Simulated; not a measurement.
# PrBa2SbO6, BLYP: a self-consistent calculation at fixed positions

Program: an electronic-structure code (development build), plane waves with its own PAW datasets. The cell is a known structure type with other elements put in, then strained and with its atoms displaced. It was generated, and needn't be a real material.

## Input

Lengths are in Å, energies in eV and positions fractional. Keys for the starting density, mixing and convergence are left out.

```yaml
crystal:
  lattice:
    - [0.004015, 4.259633, 4.185068]
    - [4.150213, 0.004867, 4.184216]
    - [4.147415, 4.255983, 0.007665]
  atoms:
    - { symbol: Pr, position: [0.515293, 0.525338, 0.498678] }
    - { symbol: Ba, position: [0.264213, 0.284073, 0.203773] }
    - { symbol: Ba, position: [0.778463, 0.744269, 0.741996] }
    - { symbol: Sb, position: [0.026395, 0.990624, 0.974531] }
    - { symbol: O, position: [0.775828, 0.222137, 0.190566] }
    - { symbol: O, position: [0.234819, 0.776511, 0.245682] }
    - { symbol: O, position: [0.235492, 0.754919, 0.753364] }
    - { symbol: O, position: [0.800437, 0.231809, 0.771404] }
    - { symbol: O, position: [0.212441, 0.24318, 0.756643] }
    - { symbol: O, position: [0.779384, 0.742333, 0.214219] }
kpoints:
  mp_grid: { grid: [4, 4, 4], shift: [0.0, 0.0, 0.5] }
magnetization:
  spin_polarized: false
scf:
  occupations: { method: fermi_dirac }
  lower_state_search: "off"
hamiltonian:
  pseudopotentials: { kind: paw }
  xc: blyp
basis:
  ecutwfc: 420
```

## Result

- Free energy: -28815.4474 eV per cell, -2881.5447 eV per atom (its zero depends on the PAW datasets)
- Energy extrapolated to zero smearing: -28815.2428 eV per cell
- Valence electrons: 84
- k-points at the start of the run: 32
- Spin: not polarised

Electrons near each atom are the smooth valence density's integral over a sphere (radii in Å: Pr 1.40, Ba 1.40, Sb 1.40, O 0.95). The spheres may overlap, only waves up to 11 Å⁻¹ are summed, and the values aren't ionic charges.

| Atom | Electrons |
|---|---|
| Pr 1 | 10.95 |
| Ba 2 | 7.40 |
| Ba 3 | 7.40 |
| Sb 4 | 14.70 |
| O 5 | 5.79 |
| O 6 | 5.72 |
| O 7 | 5.89 |
| O 8 | 5.85 |
| O 9 | 5.82 |
| O 10 | 5.81 |

Long-wave Fourier components of the smooth valence density, as its integral over the cell times exp(-iG·r), in electrons:

| h k l | d, Å | Re | Im |
|---|---|---|---|
| 1 1 1 | 4.849 | 6.55 | 2.95 |
| 1 0 0 | 4.842 | 8.93 | -1.28 |
| 0 1 0 | 4.841 | 3.70 | 2.13 |
| 0 0 1 | 4.837 | 8.35 | 2.44 |
| 1 0 1 | 4.255 | 19.1 | 3.23 |
| 1 1 0 | 4.181 | 18.7 | -2.58 |
| 0 1 1 | 4.147 | 18.8 | -1.69 |
| 2 1 1 | 2.985 | 12.8 | -1.65 |
| 0 1 -1 | 2.979 | 11.6 | -4.26 |
| 1 1 2 | 2.970 | 12.8 | 2.47 |
| 1 -1 0 | 2.969 | 12.2 | -0.37 |
| 1 2 1 | 2.947 | 11.9 | -8.48 |
| 1 0 -1 | 2.942 | 12.0 | -3.47 |
| 2 1 2 | 2.558 | 4.28 | 4.00 |

This state isn't known to be the ground state.
